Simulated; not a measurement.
# CrO2Ca2Br2, PBEsol with spin-orbit coupling: a self-consistent calculation at fixed positions

Program: an electronic-structure code (development build), plane waves with its own PAW datasets. The cell is a known structure type with other elements put in, at an estimated volume. It was generated, and needn't be a real material.

## Input

Lengths are in Å, energies in eV and positions fractional. Keys for the starting density, mixing and convergence are left out.

```yaml
crystal:
  lattice:
    - [0.0, 3.885634, 0.0]
    - [3.885634, 0.0, 0.0]
    - [1.942817, 1.942817, -8.655689]
  atoms:
    - { symbol: Cr, position: [0.0, 0.0, 0.0], spin: 3, spin_axis: [0.21394, 0.21394, -0.95313] }
    - { symbol: O, position: [0.5, 0.0, 0.0] }
    - { symbol: O, position: [0.0, 0.5, 0.0] }
    - { symbol: Ca, position: [0.4097, 0.4097, 0.1806] }
    - { symbol: Ca, position: [0.5903, 0.5903, 0.8194] }
    - { symbol: Br, position: [0.1707, 0.1707, 0.6586] }
    - { symbol: Br, position: [0.8293, 0.8293, 0.3414] }
kpoints:
  mp_grid: { grid: [5, 5, 2], shift: [0.5, 0.5, 0.0] }
magnetization:
  noncollinear: true
  spin_orbit: true
scf:
  occupations: { method: fermi_dirac, width: 0.0199 }
hamiltonian:
  pseudopotentials: { kind: paw_fr }
  xc: pbesol
basis:
  ecutwfc: 420
```

## Result

- Free energy: -13541.8791 eV per cell, -1934.5542 eV per atom (its zero depends on the PAW datasets)
- Energy extrapolated to zero smearing: -13541.8791 eV per cell
- Valence electrons: 60
- k-points at the start of the run: 18
- Spin: spinor wavefunctions
- Total spin moment of the cell: about (0.6, 0.6, -3.9) μB

Electrons near each atom are the smooth valence density's integral over a sphere (radii in Å: Cr 1.40, O 0.95, Ca 1.40, Br 1.40). The spheres may overlap, only waves up to 11 Å⁻¹ are summed, and the values aren't ionic charges. The spin moments are the program's own, under a smooth weight round each atom that overlaps its neighbours', so an atom can show some of a neighbour's spin and they needn't add up to the total.

| Atom | Electrons | Spin moment (x, y, z), μB |
|---|---|---|
| Cr 1 | 14.09 | 0.42, 0.42, -3.01 |
| O 2 | 5.73 | 0.05, 0.05, -0.38 |
| O 3 | 5.73 | 0.05, 0.05, -0.38 |
| Ca 4 | 8.49 | 0.01, 0.01, -0.04 |
| Ca 5 | 8.49 | 0.01, 0.01, -0.04 |
| Br 6 | 6.10 | 0.01, 0.01, -0.04 |
| Br 7 | 6.10 | 0.01, 0.01, -0.04 |

Long-wave Fourier components of the smooth valence density, as its integral over the cell times exp(-iG·r), in electrons:

| h k l | d, Å | Re | Im |
|---|---|---|---|
| 0 0 1 | 8.656 | 25.7 | 0.00 |
| 0 0 2 | 4.328 | 8.97 | 0.00 |
| 0 1 0 | 3.791 | 3.37 | 0.00 |
| 0 1 1 | 3.791 | 3.37 | 0.00 |
| 1 0 0 | 3.791 | 3.37 | 0.00 |
| 1 0 1 | 3.791 | 3.37 | 0.00 |
| 0 1 2 | 3.223 | 4.77 | 0.00 |
| 0 1 -1 | 3.223 | 4.77 | 0.00 |
| 1 0 2 | 3.223 | 4.77 | 0.00 |
| 1 0 -1 | 3.223 | 4.77 | 0.00 |
| 0 0 3 | 2.885 | 12.5 | 0.00 |
| 1 1 1 | 2.748 | 15.5 | 0.00 |
| 1 -1 0 | 2.748 | 15.5 | 0.00 |
| 1 1 0 | 2.619 | 2.36 | 0.00 |

This state isn't known to be the ground state.
